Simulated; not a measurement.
# DyH2Mg3Pd3, r2SCAN: a self-consistent calculation at fixed positions

Program: an electronic-structure code (development build), plane waves with its own PAW datasets. The cell is a stack of two films. It was generated, and needn't be a real material.

## Input

Lengths are in Å, energies in eV and positions fractional. Keys for the starting density, mixing and convergence are left out.

```yaml
crystal:
  lattice:
    - [3.49829, -0.008943, 0.050091]
    - [0.949083, -3.126902, -0.015253]
    - [0.180845, 0.111755, 12.132193]
  atoms:
    - { symbol: Dy, position: [0.562719, 0.052577, 0.155421] }
    - { symbol: H, position: [0.846676, 0.425097, 0.21753] }
    - { symbol: H, position: [0.247876, 0.781935, 0.075844] }
    - { symbol: Mg, position: [0.841628, 0.15727, 0.325715] }
    - { symbol: Mg, position: [0.914038, 0.200609, 0.56864] }
    - { symbol: Mg, position: [0.815598, 0.174831, 0.783826] }
    - { symbol: Pd, position: [0.342591, 0.746299, 0.443843] }
    - { symbol: Pd, position: [0.360993, 0.715982, 0.675838] }
    - { symbol: Pd, position: [0.391263, 0.683206, 0.917517] }
kpoints:
  mp_grid: { grid: [5, 6, 2], shift: [0.5, 0.0, 0.0] }
magnetization:
  spin_polarized: false
scf:
  occupations: { method: fermi_dirac }
  lower_state_search: standard
hamiltonian:
  pseudopotentials: { kind: paw }
  xc: r2scan
basis:
  ecutwfc: 500
```

## Result

- Free energy: -37382.1614 eV per cell, -4153.5735 eV per atom (its zero depends on the PAW datasets)
- Energy extrapolated to zero smearing: -37381.9772 eV per cell
- Valence electrons: 106
- k-points at the start of the run: 32
- Spin: not polarised

Electrons near each atom are the smooth valence density's integral over a sphere (radii in Å: Dy 1.40, H 0.66, Mg 1.40, Pd 1.40). The spheres may overlap, only waves up to 11 Å⁻¹ are summed, and the values aren't ionic charges.

| Atom | Electrons |
|---|---|
| Dy 1 | 18.11 |
| H 2 | 0.80 |
| H 3 | 0.71 |
| Mg 4 | 9.60 |
| Mg 5 | 9.56 |
| Mg 6 | 9.39 |
| Pd 7 | 17.43 |
| Pd 8 | 17.54 |
| Pd 9 | 17.20 |

Long-wave Fourier components of the smooth valence density, as its integral over the cell times exp(-iG·r), in electrons:

| h k l | d, Å | Re | Im |
|---|---|---|---|
| 0 0 1 | 12.127 | -8.43 | 5.79 |
| 0 0 2 | 6.063 | -3.50 | -1.66 |
| 0 0 3 | 4.042 | -6.97 | -1.42 |
| 1 0 0 | 3.344 | -23.6 | -6.35 |
| 1 0 1 | 3.251 | -1.50 | 6.91 |
| 1 0 -1 | 3.196 | -22.5 | 2.48 |
| 0 1 0 | 3.124 | 13.5 | 11.7 |
| 0 1 -1 | 3.039 | 12.0 | 12.3 |
| 0 0 4 | 3.032 | -14.9 | 22.8 |
| 0 1 1 | 3.012 | -10.4 | -14.3 |
| 1 0 2 | 2.970 | 3.01 | -11.2 |
| 1 0 -2 | 2.887 | -6.48 | -19.6 |
| 0 1 -2 | 2.798 | -0.16 | 23.7 |
| 0 1 2 | 2.756 | -16.2 | 4.03 |

This state isn't known to be the ground state.
